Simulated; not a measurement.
# MnF3Tl, LDA: a self-consistent calculation at fixed positions

Program: an electronic-structure code (development build), plane waves with its own PAW datasets. The cell is a known structure type with other elements put in, at an estimated volume. It was generated, and needn't be a real material.

## Input

Lengths are in Å, energies in eV and positions fractional. Keys for the starting density, mixing and convergence are left out.

```yaml
crystal:
  lattice:
    - [4.28322829, 0.0, 0.0]
    - [0.0, 4.28322829, 0.0]
    - [0.0, 0.0, 4.28322829]
  atoms:
    - { symbol: Mn, position: [0.0, 0.0, 0.0], spin: 5.0 }
    - { symbol: F, position: [0.5, 0.0, 0.0] }
    - { symbol: F, position: [0.0, 0.5, 0.0] }
    - { symbol: F, position: [0.0, 0.0, 0.5] }
    - { symbol: Tl, position: [0.5, 0.5, 0.5] }
kpoints:
  mp_grid: { grid: [4, 4, 4], shift: [0.5, 0.5, 0.5] }
magnetization:
  spin_polarized: true
scf:
  occupations: { method: fermi_dirac }
hamiltonian:
  pseudopotentials: { kind: paw }
  xc: lda
basis:
  ecutwfc: 420
```

## Result

- Free energy: -17370.3474 eV per cell, -3474.0695 eV per atom (its zero depends on the PAW datasets)
- Energy extrapolated to zero smearing: -17370.3473 eV per cell
- Valence electrons: 49
- k-points at the start of the run: 4
- Spin: collinear
- Total spin moment of the cell: about 5.0 μB

Electrons near each atom are the smooth valence density's integral over a sphere (radii in Å: Mn 1.40, F 0.96, Tl 1.40). The spheres may overlap, only waves up to 11 Å⁻¹ are summed, and the values aren't ionic charges. The spin moments are the program's own, from other spheres that don't overlap.

| Atom | Electrons | Spin moment, μB |
|---|---|---|
| Mn 1 | 14.08 | 4.18 |
| F 2 | 6.66 | 0.08 |
| F 3 | 6.66 | 0.08 |
| F 4 | 6.66 | 0.08 |
| Tl 5 | 11.10 | 0.00 |

Long-wave Fourier components of the smooth valence density, as its integral over the cell times exp(-iG·r), in electrons:

| h k l | d, Å | Re | Im |
|---|---|---|---|
| 0 0 1 | 4.283 | 9.15 | 0.00 |
| 0 1 0 | 4.283 | 9.15 | 0.00 |
| 1 0 0 | 4.283 | 9.15 | 0.00 |
| 0 1 1 | 3.029 | 11.8 | 0.00 |
| 0 1 -1 | 3.029 | 11.8 | 0.00 |
| 1 0 1 | 3.029 | 11.8 | 0.00 |
| 1 0 -1 | 3.029 | 11.8 | 0.00 |
| 1 1 0 | 3.029 | 11.8 | 0.00 |
| 1 -1 0 | 3.029 | 11.8 | 0.00 |
| 1 1 1 | 2.473 | -10.9 | 0.00 |
| 1 1 -1 | 2.473 | -10.9 | 0.00 |
| 1 -1 1 | 2.473 | -10.9 | 0.00 |
| 1 -1 -1 | 2.473 | -10.9 | 0.00 |
| 0 0 2 | 2.142 | 25.3 | 0.00 |

This state isn't known to be the ground state.
